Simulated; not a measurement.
# LuAu, PBE: a self-consistent calculation at fixed positions

Program: an electronic-structure code (development build), plane waves with its own PAW datasets. The cell is a crystal's, with a point defect. It was generated, and needn't be a real material.

## Input

Lengths are in Å, energies in eV and positions fractional. Keys for the starting density, mixing and convergence are left out.

```yaml
crystal:
  lattice:
    - [3.558088, 0.01805, 0.000222]
    - [0.01805, 3.522939, -0.030164]
    - [0.000222, -0.030164, 3.58526]
  atoms:
    - { symbol: Lu, position: [0.968789, 0.959558, 0.006405] }
    - { symbol: Au, position: [0.499877, 0.53525, 0.478894] }
kpoints:
  mp_grid: { grid: [5, 5, 5], shift: [0.0, 0.5, 0.5] }
magnetization:
  spin_polarized: false
scf:
  occupations: { method: fermi_dirac, width: 0.1037 }
  lower_state_search: "off"
hamiltonian:
  pseudopotentials: { kind: paw }
  xc: pbe
basis:
  ecutwfc: 420
```

## Result

- Free energy: -27883.3796 eV per cell, -13941.6898 eV per atom (its zero depends on the PAW datasets)
- Energy extrapolated to zero smearing: -27883.3612 eV per cell
- Valence electrons: 44
- k-points at the start of the run: 63
- Spin: not polarised

Electrons near each atom are the smooth valence density's integral over a sphere (radii in Å: Lu 1.40, Au 1.40). The spheres may overlap, only waves up to 11 Å⁻¹ are summed, and the values aren't ionic charges.

| Atom | Electrons |
|---|---|
| Lu 1 | 22.85 |
| Au 2 | 17.92 |

Long-wave Fourier components of the smooth valence density, as its integral over the cell times exp(-iG·r), in electrons:

| h k l | d, Å | Re | Im |
|---|---|---|---|
| 0 0 1 | 3.585 | 5.46 | -2.55 |
| 1 0 0 | 3.558 | 4.99 | 3.66 |
| 0 1 0 | 3.522 | 5.08 | 7.66 |
| 0 1 -1 | 2.534 | 23.9 | 1.04 |
| 1 0 1 | 2.526 | 24.8 | 3.68 |
| 1 0 -1 | 2.525 | 24.6 | 2.30 |
| 1 1 0 | 2.516 | 23.2 | 4.50 |
| 0 1 1 | 2.491 | 24.4 | 2.36 |
| 1 -1 0 | 2.490 | 24.5 | 1.24 |
| 1 1 -1 | 2.071 | 4.63 | 8.70 |
| 1 -1 1 | 2.057 | 6.09 | -3.80 |
| 1 1 1 | 2.048 | 4.66 | 5.78 |
| 1 -1 -1 | 2.034 | 5.71 | -0.87 |
| 0 0 2 | 1.792 | 16.5 | 0.62 |

This state isn't known to be the ground state.
